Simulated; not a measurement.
# Ni4Th2, PBE: a self-consistent calculation at fixed positions

Program: an electronic-structure code (development build), plane waves with its own PAW datasets. The cell is a known structure type with other elements put in, then strained and with its atoms displaced. It was generated, and needn't be a real material.

## Input

Lengths are in Å, energies in eV and positions fractional. Keys for the starting density, mixing and convergence are left out.

```yaml
crystal:
  lattice:
    - [0.132961, 4.006255, 3.679676]
    - [3.922043, 0.207035, 3.605602]
    - [3.993366, 4.003504, 0.135713]
  atoms:
    - { symbol: Ni, position: [0.623806, 0.612641, 0.642602] }
    - { symbol: Ni, position: [0.133141, 0.626739, 0.617632] }
    - { symbol: Ni, position: [0.62944, 0.618421, 0.126464] }
    - { symbol: Ni, position: [0.62261, 0.127777, 0.625324] }
    - { symbol: Th, position: [0.006328, 0.995027, 0.995585] }
    - { symbol: Th, position: [0.247457, 0.259373, 0.24894] }
kpoints:
  mp_grid: { grid: [4, 4, 4], shift: [0.0, 0.0, 0.0] }
magnetization:
  spin_polarized: false
scf:
  occupations: { method: tetrahedron }
  lower_state_search: "off"
hamiltonian:
  pseudopotentials: { kind: paw }
  xc: pbe
basis:
  ecutwfc: 420
```

## Result

- Free energy: -49827.8324 eV per cell, -8304.6387 eV per atom (its zero depends on the PAW datasets)
- Valence electrons: 96
- k-points at the start of the run: 36
- Spin: not polarised

Electrons near each atom are the smooth valence density's integral over a sphere (radii in Å: Ni 1.38, Th 1.40). The spheres may overlap, only waves up to 11 Å⁻¹ are summed, and the values aren't ionic charges.

| Atom | Electrons |
|---|---|
| Ni 1 | 17.57 |
| Ni 2 | 17.56 |
| Ni 3 | 17.57 |
| Ni 4 | 17.58 |
| Th 5 | 8.69 |
| Th 6 | 8.70 |

Long-wave Fourier components of the smooth valence density, as the integral over the cell of the density times exp(-iG·r), in electrons:

| h k l | d, Å | Re | Im |
|---|---|---|---|
| 1 1 1 | 4.544 | -14.9 | -15.3 |
| 1 0 0 | 4.348 | -15.8 | 14.6 |
| 0 0 1 | 4.325 | -14.6 | 16.1 |
| 0 1 0 | 4.232 | -17.2 | 14.2 |
| 1 0 1 | 3.893 | -0.73 | -0.14 |
| 0 1 1 | 3.887 | -0.16 | 0.70 |
| 1 1 0 | 3.570 | 2.41 | 0.24 |
| 1 1 2 | 2.825 | 6.69 | 2.25 |
| 2 1 1 | 2.707 | 6.02 | 0.80 |
| 1 -1 0 | 2.682 | 5.69 | -1.68 |
| 1 2 1 | 2.648 | 5.61 | -0.29 |
| 1 0 -1 | 2.611 | 5.39 | 3.02 |
| 0 1 -1 | 2.561 | 4.87 | 1.02 |
| 2 1 2 | 2.404 | 17.4 | -20.7 |

This state isn't known to be the ground state. Spin polarisation was switched off, and a magnetic state may lie much lower.
